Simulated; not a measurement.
# BeH, PBE: a self-consistent calculation at fixed positions

Program: an electronic-structure code (development build), plane waves with its own PAW datasets. The cell is a known structure type with other elements put in, at an estimated volume. It was generated, and needn't be a real material.

## Input

Lengths are in Å, energies in eV and positions fractional. Keys for the starting density, mixing and convergence are left out.

```yaml
crystal:
  lattice:
    - [0.0, 2.098582, 2.098582]
    - [2.098582, 0.0, 2.098582]
    - [2.098582, 2.098582, 0.0]
  atoms:
    - { symbol: Be, position: [0.0, 0.0, 0.0] }
    - { symbol: H, position: [0.5, 0.5, 0.5] }
kpoints:
  mp_grid: { grid: [7, 7, 7], shift: [0.0, 0.0, 0.0] }
magnetization:
  spin_polarized: false
scf:
  occupations: { method: fermi_dirac }
  lower_state_search: "off"
hamiltonian:
  pseudopotentials: { kind: paw }
  xc: pbe
basis:
  ecutwfc: 420
```

## Result

- Free energy: -106.7124 eV per cell, -53.3562 eV per atom (its zero depends on the PAW datasets)
- Energy extrapolated to zero smearing: -106.6979 eV per cell
- Valence electrons: 3
- k-points at the start of the run: 20
- Spin: not polarised

Electrons near each atom are the smooth valence density's integral over a sphere (radii in Å: Be 1.31, H 0.66). The spheres may overlap, only waves up to 11 Å⁻¹ are summed, and the values aren't ionic charges.

| Atom | Electrons |
|---|---|
| Be 1 | 1.33 |
| H 2 | 0.55 |

Long-wave Fourier components of the smooth valence density, as its integral over the cell times exp(-iG·r), in electrons:

| h k l | d, Å | Re | Im |
|---|---|---|---|
| 0 0 1 | 2.423 | -0.37 | 0.00 |
| 0 1 0 | 2.423 | -0.37 | 0.00 |
| 1 0 0 | 2.423 | -0.37 | 0.00 |
| 1 1 1 | 2.423 | -0.37 | 0.00 |
| 0 1 1 | 2.099 | 0.42 | 0.00 |
| 1 0 1 | 2.099 | 0.42 | 0.00 |
| 1 1 0 | 2.099 | 0.42 | 0.00 |
| 0 1 -1 | 1.484 | 0.15 | 0.00 |
| 1 0 -1 | 1.484 | 0.15 | 0.00 |
| 1 1 2 | 1.484 | 0.15 | 0.00 |
| 1 2 1 | 1.484 | 0.15 | 0.00 |
| 1 -1 0 | 1.484 | 0.15 | 0.00 |
| 2 1 1 | 1.484 | 0.15 | 0.00 |
| 0 1 2 | 1.266 | -0.15 | 0.00 |

This state isn't known to be the ground state.
